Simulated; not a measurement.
# PtSnHf, PBE: a self-consistent calculation at fixed positions

Program: an electronic-structure code (development build), plane waves with its own PAW datasets. The cell is strained, with displaced atoms. It was generated, and needn't be a real material.

## Input

Lengths are in Å, energies in eV and positions fractional. Keys for the starting density, mixing and convergence are left out.

```yaml
crystal:
  lattice:
    - [-0.005463, 3.213736, 3.226406]
    - [3.166816, 0.020547, 3.200396]
    - [3.192657, 3.213566, -0.005293]
  atoms:
    - { symbol: Pt, position: [0.42835, 0.57638, 0.478384] }
    - { symbol: Sn, position: [0.027638, 0.970992, 0.958666] }
    - { symbol: Hf, position: [0.278947, 0.232453, 0.198419] }
kpoints:
  mp_grid: { grid: [5, 5, 5], shift: [0.0, 0.0, 0.0] }
magnetization:
  spin_polarized: false
scf:
  occupations: { method: fermi_dirac }
  lower_state_search: "off"
hamiltonian:
  pseudopotentials: { kind: paw }
  xc: pbe
basis:
  ecutwfc: 420
```

## Result

- Free energy: -34268.6939 eV per cell, -11422.8980 eV per atom (its zero depends on the PAW datasets)
- Energy extrapolated to zero smearing: -34268.6621 eV per cell
- Valence electrons: 58
- k-points at the start of the run: 63
- Spin: not polarised

Electrons near each atom are the smooth valence density's integral over a sphere (radii in Å: Pt 1.40, Sn 1.40, Hf 1.40). The spheres may overlap, only waves up to 11 Å⁻¹ are summed, and the values aren't ionic charges.

| Atom | Electrons |
|---|---|
| Pt 1 | 17.11 |
| Sn 2 | 12.52 |
| Hf 3 | 24.30 |

Long-wave Fourier components of the smooth valence density, as the integral over the cell of the density times exp(-iG·r), in electrons:

| h k l | d, Å | Re | Im |
|---|---|---|---|
| 1 0 0 | 3.708 | -5.66 | -26.5 |
| 0 0 1 | 3.708 | 2.80 | -17.8 |
| 1 1 1 | 3.699 | -8.38 | 20.1 |
| 0 1 0 | 3.668 | 0.21 | -11.7 |
| 1 1 0 | 3.216 | 2.05 | 1.02 |
| 1 0 1 | 3.203 | 0.19 | 4.57 |
| 0 1 1 | 3.182 | 2.11 | -7.88 |
| 2 1 1 | 2.277 | 26.7 | 5.70 |
| 1 0 -1 | 2.273 | 25.2 | -6.93 |
| 1 1 2 | 2.265 | 24.5 | 12.5 |
| 0 1 -1 | 2.262 | 25.8 | -7.88 |
| 1 2 1 | 2.251 | 25.4 | 4.68 |
| 1 -1 0 | 2.250 | 23.4 | 0.09 |
| 2 1 0 | 1.944 | 2.37 | 8.09 |

This state isn't known to be the ground state.
